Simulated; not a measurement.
# NCOH3, r2SCAN: a self-consistent calculation at fixed positions

Program: an electronic-structure code (development build), plane waves with its own PAW datasets. The system is an isolated atom, molecule or cluster in a periodic box.

## Input

Lengths are in Å, energies in eV and positions fractional. Keys for the starting density, mixing and convergence are left out.

```yaml
crystal:
  lattice:
    - [11.07168, 0.0, 0.0]
    - [0.0, 10.606869, 0.0]
    - [0.0, 0.0, 11.943476]
  atoms:
    - { symbol: "N", position: [0.493981934, 0.548425914, 0.418805971] }
    - { symbol: C, position: [0.509998055, 0.46700374, 0.494568076] }
    - { symbol: O, position: [0.40738929, 0.421372447, 0.557316412] }
    - { symbol: H, position: [0.566585259, 0.578627553, 0.374216212] }
    - { symbol: H, position: [0.596317569, 0.431781066, 0.513586691] }
    - { symbol: H, position: [0.403682431, 0.467482789, 0.625783788] }
kpoints:
  mp_grid: { grid: [1, 1, 1], shift: [0.0, 0.0, 0.0] }
magnetization:
  spin_polarized: false
scf:
  occupations: { method: gaussian, width: 0.0216 }
  lower_state_search: "off"
hamiltonian:
  pseudopotentials: { kind: paw }
  xc: r2scan
basis:
  ecutwfc: 500
```

## Result

- Free energy: -1251.5444 eV per cell, -208.5907 eV per atom (its zero depends on the PAW datasets)
- Energy extrapolated to zero smearing: -1251.5444 eV per cell
- Valence electrons: 18
- k-points at the start of the run: 1
- Spin: not polarised

Electrons near each atom are the smooth valence density's integral over a sphere (radii in Å: N 1.02, C 1.06, O 0.95, H 0.66). The spheres may overlap, only waves up to 11 Å⁻¹ are summed, and the values aren't ionic charges.

| Atom | Electrons |
|---|---|
| N 1 | 5.42 |
| C 2 | 4.93 |
| O 3 | 5.96 |
| H 4 | 0.96 |
| H 5 | 0.93 |
| H 6 | 1.08 |

Long-wave Fourier components of the smooth valence density, as its integral over the cell times exp(-iG·r), in electrons:

| h k l | d, Å | Re | Im |
|---|---|---|---|
| 0 0 1 | 11.944 | -16.0 | -0.47 |
| 1 0 0 | 11.072 | -16.0 | -3.01 |
| 0 1 0 | 10.607 | -16.1 | -2.27 |
| 1 0 1 | 8.120 | 15.7 | 3.50 |
| 1 0 -1 | 8.120 | 12.7 | 1.84 |
| 0 1 1 | 7.931 | 16.4 | 2.82 |
| 0 1 -1 | 7.931 | 12.2 | 1.73 |
| 1 1 0 | 7.659 | 12.9 | 4.25 |
| 1 -1 0 | 7.659 | 15.8 | 0.89 |
| 1 1 1 | 6.447 | -14.6 | -5.39 |
| 1 1 -1 | 6.447 | -8.31 | -2.60 |
| 1 -1 1 | 6.447 | -13.5 | -0.86 |
| 1 -1 -1 | 6.447 | -14.6 | -0.24 |
| 0 0 2 | 5.972 | 11.0 | 0.39 |

This state isn't known to be the ground state.
